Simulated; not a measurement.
# SbCl6Rb2, r2SCAN: a self-consistent calculation at fixed positions

Program: an electronic-structure code (development build), plane waves with its own PAW datasets. The cell matches entry 1518096 of the Crystallography Open Database, at 1.012 times its volume per atom.

## Input

Lengths are in Å, energies in eV and positions fractional. Keys for the starting density, mixing and convergence are left out.

```yaml
crystal:
  lattice:
    - [0.0, 5.09106668, 5.09106668]
    - [5.09106668, 0.0, 5.09106668]
    - [5.09106668, 5.09106668, 0.0]
  atoms:
    - { symbol: Sb, position: [0.0, 0.0, 0.0] }
    - { symbol: Cl, position: [0.7603, 0.2397, 0.2397] }
    - { symbol: Cl, position: [0.2397, 0.7603, 0.2397] }
    - { symbol: Cl, position: [0.2397, 0.7603, 0.7603] }
    - { symbol: Cl, position: [0.7603, 0.2397, 0.7603] }
    - { symbol: Cl, position: [0.2397, 0.2397, 0.7603] }
    - { symbol: Cl, position: [0.7603, 0.7603, 0.2397] }
    - { symbol: Rb, position: [0.25, 0.25, 0.25] }
    - { symbol: Rb, position: [0.75, 0.75, 0.75] }
kpoints:
  mp_grid: { grid: [3, 3, 3], shift: [0.0, 0.0, 0.0] }
magnetization:
  spin_polarized: false
scf:
  occupations: { method: fermi_dirac, width: 0.0106 }
  lower_state_search: "off"
hamiltonian:
  pseudopotentials: { kind: paw }
  xc: r2scan
basis:
  ecutwfc: 500
```

## Result

- Free energy: -19570.2030 eV per cell, -2174.4670 eV per atom (its zero depends on the PAW datasets)
- Energy extrapolated to zero smearing: -19570.2017 eV per cell
- Valence electrons: 75
- k-points at the start of the run: 4
- Spin: not polarised

Electrons near each atom are the smooth valence density's integral over a sphere (radii in Å: Sb 1.40, Cl 1.28, Rb 1.40). The spheres may overlap, only waves up to 11 Å⁻¹ are summed, and the values aren't ionic charges.

| Atom | Electrons |
|---|---|
| Sb 1 | 13.14 |
| Cl 2 | 6.25 |
| Cl 3 | 6.25 |
| Cl 4 | 6.25 |
| Cl 5 | 6.25 |
| Cl 6 | 6.25 |
| Cl 7 | 6.25 |
| Rb 8 | 7.44 |
| Rb 9 | 7.44 |

Long-wave Fourier components of the smooth valence density, as the integral over the cell of the density times exp(-iG·r), in electrons:

| h k l | d, Å | Re | Im |
|---|---|---|---|
| 0 0 1 | 5.879 | 14.8 | 0.00 |
| 0 1 0 | 5.879 | 14.8 | 0.00 |
| 1 0 0 | 5.879 | 14.8 | 0.00 |
| 1 1 1 | 5.879 | 14.8 | 0.00 |
| 0 1 1 | 5.091 | 10.0 | 0.00 |
| 1 0 1 | 5.091 | 10.0 | 0.00 |
| 1 1 0 | 5.091 | 10.0 | 0.00 |
| 0 1 -1 | 3.600 | 11.4 | 0.00 |
| 1 0 -1 | 3.600 | 11.4 | 0.00 |
| 1 1 2 | 3.600 | 11.4 | 0.00 |
| 1 -1 0 | 3.600 | 11.4 | 0.00 |
| 1 2 1 | 3.600 | 11.4 | 0.00 |
| 2 1 1 | 3.600 | 11.4 | 0.00 |
| 0 1 2 | 3.070 | 8.41 | 0.00 |

This state isn't known to be the ground state.
